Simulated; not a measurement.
# Cs2Re2S2, r2SCAN: a self-consistent calculation at fixed positions

Program: an electronic-structure code (development build), plane waves with its own PAW datasets. The cell is a known structure type with other elements put in, at an estimated volume. It was generated, and needn't be a real material.

## Input

Lengths are in Å, energies in eV and positions fractional. Keys for the starting density, mixing and convergence are left out.

```yaml
crystal:
  lattice:
    - [4.62270488, 0.0, 0.0]
    - [0.0, 4.62270488, 0.0]
    - [0.0, 0.0, 7.44101935]
  atoms:
    - { symbol: Cs, position: [0.0, 0.5, 0.6493] }
    - { symbol: Cs, position: [0.5, 0.0, 0.3507] }
    - { symbol: Re, position: [0.0, 0.0, 0.0] }
    - { symbol: Re, position: [0.5, 0.5, 0.0] }
    - { symbol: S, position: [0.0, 0.5, 0.2056] }
    - { symbol: S, position: [0.5, 0.0, 0.7944] }
kpoints:
  mp_grid: { grid: [4, 4, 3], shift: [0.5, 0.5, 0.5] }
magnetization:
  spin_polarized: false
scf:
  occupations: { method: fermi_dirac, width: 0.0163 }
  lower_state_search: "off"
hamiltonian:
  pseudopotentials: { kind: paw }
  xc: r2scan
basis:
  ecutwfc: 500
```

## Result

- Free energy: -34940.3958 eV per cell, -5823.3993 eV per atom (its zero depends on the PAW datasets)
- Energy extrapolated to zero smearing: -34940.3951 eV per cell
- Valence electrons: 60
- k-points at the start of the run: 6
- Spin: not polarised

Electrons near each atom are the smooth valence density's integral over a sphere (radii in Å: Cs 1.40, Re 1.40, S 1.32). The spheres may overlap, only waves up to 11 Å⁻¹ are summed, and the values aren't ionic charges.

| Atom | Electrons |
|---|---|
| Cs 1 | 6.74 |
| Cs 2 | 6.74 |
| Re 3 | 13.22 |
| Re 4 | 13.22 |
| S 5 | 5.21 |
| S 6 | 5.21 |

Long-wave Fourier components of the smooth valence density, as its integral over the cell times exp(-iG·r), in electrons:

| h k l | d, Å | Re | Im |
|---|---|---|---|
| 0 0 1 | 7.441 | 21.3 | 0.00 |
| 0 1 1 | 3.927 | 0.00 | -0.23 |
| 0 1 -1 | 3.927 | 0.00 | 0.23 |
| 1 0 1 | 3.927 | 0.00 | 0.23 |
| 1 0 -1 | 3.927 | 0.00 | -0.23 |
| 0 0 2 | 3.720 | 11.3 | 0.00 |
| 1 1 0 | 3.269 | 4.93 | 0.00 |
| 1 -1 0 | 3.269 | 4.93 | 0.00 |
| 1 1 1 | 2.993 | 18.6 | 0.00 |
| 1 1 -1 | 2.993 | 18.6 | 0.00 |
| 1 -1 1 | 2.993 | 18.6 | 0.00 |
| 1 -1 -1 | 2.993 | 18.6 | 0.00 |
| 0 1 2 | 2.898 | 0.00 | 7.68 |
| 0 1 -2 | 2.898 | 0.00 | -7.68 |

This state isn't known to be the ground state.
